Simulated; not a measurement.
# NiF6Pt, r2SCAN +U: a self-consistent calculation at fixed positions

Program: an electronic-structure code (development build), plane waves with its own PAW datasets. The cell is a slab in vacuum. It was generated, and needn't be a real material.

## Input

Lengths are in Å, energies in eV and positions fractional. Keys for the starting density, mixing and convergence are left out.

```yaml
crystal:
  lattice:
    - [5.392537, 0.0, 0.0]
    - [2.414349, 8.339596, 0.0]
    - [0.0, 0.0, 18.48271611]
  atoms:
    - { symbol: Ni, position: [0.323228, 0.12223, 0.54011088], spin: 2.0 }
    - { symbol: F, position: [0.649461, 0.049936, 0.48451499] }
    - { symbol: F, position: [0.695093, 0.726243, 0.47477331] }
    - { symbol: F, position: [0.639704, 0.414525, 0.48848317] }
    - { symbol: F, position: [0.201077, 0.662056, 0.4604839] }
    - { symbol: F, position: [0.196691, 0.96381, 0.47719233] }
    - { symbol: F, position: [0.205893, 0.284288, 0.45988912] }
    - { symbol: Pt, position: [0.930806, 0.850716, 0.47102562] }
kpoints:
  mp_grid: { grid: [4, 2, 1], shift: [0.0, 0.0, 0.0] }
magnetization:
  spin_polarized: true
scf:
  occupations: { method: fermi_dirac, width: 0.0149 }
hamiltonian:
  pseudopotentials: { kind: paw }
  xc: r2scan
  hubbard:
    projectors: all-electron-ortho-atomic
    sites: [{ species: Ni, l: d, u: 7.49, j: 0.87 }]
efield:
  axis: 3
  dipole_correction: true
basis:
  ecutwfc: 500
```

## Result

- Free energy: -23228.8937 eV per cell, -2903.6117 eV per atom (its zero depends on the PAW datasets)
- Energy extrapolated to zero smearing: -23228.8937 eV per cell
- Valence electrons: 78
- k-points at the start of the run: 6
- Spin: collinear
- Total spin moment of the cell: about 2.0 μB

Electrons near each atom are the smooth valence density's integral over a sphere (radii in Å: Ni 1.38, F 0.96, Pt 1.40). The spheres may overlap, only waves up to 11 Å⁻¹ are summed, and the values aren't ionic charges. The spin moments are the program's own, from other spheres that don't overlap.

| Atom | Electrons | Spin moment, μB |
|---|---|---|
| Ni 1 | 16.81 | 1.76 |
| F 2 | 6.73 | -0.02 |
| F 3 | 6.68 | -0.12 |
| F 4 | 6.30 | 0.89 |
| F 5 | 6.67 | -0.13 |
| F 6 | 6.73 | -0.03 |
| F 7 | 6.58 | 0.12 |
| Pt 8 | 17.29 | -0.46 |

Eigenvalues of the Hubbard occupation matrices (spin up; spin down):

- Ni 1 3d: 1.00 1.00 1.00 1.00 1.00; 0.04 0.08 1.00 1.00 1.00

Long-wave Fourier components of the smooth valence density, as its integral over the cell times exp(-iG·r), in electrons:

| h k l | d, Å | Re | Im |
|---|---|---|---|
| 0 0 1 | 18.483 | -75.8 | -5.78 |
| 0 0 2 | 9.241 | 69.5 | 11.0 |
| 0 1 0 | 8.340 | 22.9 | 3.46 |
| 0 1 1 | 7.602 | -16.5 | -2.00 |
| 0 1 -1 | 7.602 | -27.9 | -4.88 |
| 0 1 2 | 6.191 | 9.55 | 0.66 |
| 0 1 -2 | 6.191 | 31.1 | 6.09 |
| 0 0 3 | 6.161 | -59.8 | -15.3 |
| 1 0 0 | 5.180 | 2.11 | -10.2 |
| 1 1 0 | 5.078 | -12.4 | 9.00 |
| 1 0 1 | 4.988 | 0.44 | 5.22 |
| 1 0 -1 | 4.988 | -4.29 | 13.7 |
| 0 1 3 | 4.955 | -2.61 | 0.37 |
| 0 1 -3 | 4.955 | -32.2 | -6.97 |

This state isn't known to be the ground state.
